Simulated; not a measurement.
# Pd3S8P2, a composed functional: a self-consistent calculation at fixed positions

Program: an electronic-structure code (development build), plane waves with its own PAW datasets. The cell is strained, with displaced atoms. It was generated, and needn't be a real material.

## Input

Lengths are in Å, energies in eV and positions fractional. Keys for the starting density, mixing and convergence are left out.

```yaml
crystal:
  lattice:
    - [6.637106, 0.115242, -0.079771]
    - [-3.218751, 5.939842, 0.096972]
    - [-0.084474, 0.069803, 7.142987]
  atoms:
    - { symbol: Pd, position: [0.503421, 0.007203, 0.994097] }
    - { symbol: Pd, position: [0.00261, 0.516899, 0.994374] }
    - { symbol: Pd, position: [0.501214, 0.503481, 0.013498] }
    - { symbol: S, position: [0.177615, 0.828958, 0.160251] }
    - { symbol: S, position: [0.158924, 0.352287, 0.167778] }
    - { symbol: S, position: [0.648126, 0.828888, 0.173873] }
    - { symbol: S, position: [0.837556, 0.183295, 0.837547] }
    - { symbol: S, position: [0.354182, 0.170515, 0.842172] }
    - { symbol: S, position: [0.818089, 0.642533, 0.825402] }
    - { symbol: P, position: [0.390226, 0.690984, 0.319554] }
    - { symbol: P, position: [0.687173, 0.363364, 0.706217] }
    - { symbol: S, position: [0.304285, 0.65686, 0.608961] }
    - { symbol: S, position: [0.694743, 0.35155, 0.401692] }
kpoints:
  mp_grid: { grid: [3, 3, 3], shift: [0.0, 0.5, 0.0] }
magnetization:
  spin_polarized: false
scf:
  occupations: { method: fermi_dirac, width: 0.1174 }
  lower_state_search: "off"
hamiltonian:
  pseudopotentials: { kind: paw }
  xc: { exchange: rpw86, correlation: none }
basis:
  ecutwfc: 420
```

## Result

- Free energy: -29548.1726 eV per cell, -2272.9364 eV per atom (its zero depends on the PAW datasets)
- Energy extrapolated to zero smearing: -29548.1669 eV per cell
- Valence electrons: 112
- k-points at the start of the run: 14
- Spin: not polarised

Electrons near each atom are the smooth valence density's integral over a sphere (radii in Å: Pd 1.40, S 1.32, P 1.39). The spheres may overlap, only waves up to 11 Å⁻¹ are summed, and the values aren't ionic charges.

| Atom | Electrons |
|---|---|
| Pd 1 | 17.96 |
| Pd 2 | 17.95 |
| Pd 3 | 17.60 |
| S 4 | 5.54 |
| S 5 | 5.51 |
| S 6 | 5.95 |
| S 7 | 5.63 |
| S 8 | 5.71 |
| S 9 | 6.00 |
| P 10 | 5.26 |
| P 11 | 5.50 |
| S 12 | 5.22 |
| S 13 | 5.21 |

Long-wave Fourier components of the smooth valence density, as its integral over the cell times exp(-iG·r), in electrons:

| h k l | d, Å | Re | Im |
|---|---|---|---|
| 0 0 1 | 7.140 | 53.4 | 0.14 |
| 0 1 0 | 5.994 | -22.3 | 1.79 |
| 1 0 0 | 5.890 | -20.0 | 1.34 |
| 1 -1 0 | 5.721 | -21.7 | -1.35 |
| 0 1 1 | 4.636 | -0.84 | 0.09 |
| 1 0 -1 | 4.570 | -3.22 | -2.42 |
| 0 1 -1 | 4.546 | -15.6 | 0.29 |
| 1 -1 -1 | 4.533 | -17.6 | 0.89 |
| 1 0 1 | 4.518 | -16.1 | 1.66 |
| 1 -1 1 | 4.400 | -1.07 | -4.40 |
| 0 0 2 | 3.570 | 27.6 | 0.26 |
| 1 1 0 | 3.476 | -8.84 | -0.97 |
| 1 -2 0 | 3.372 | -8.49 | 1.41 |
| 2 -1 0 | 3.316 | -8.74 | -0.85 |

This state isn't known to be the ground state.
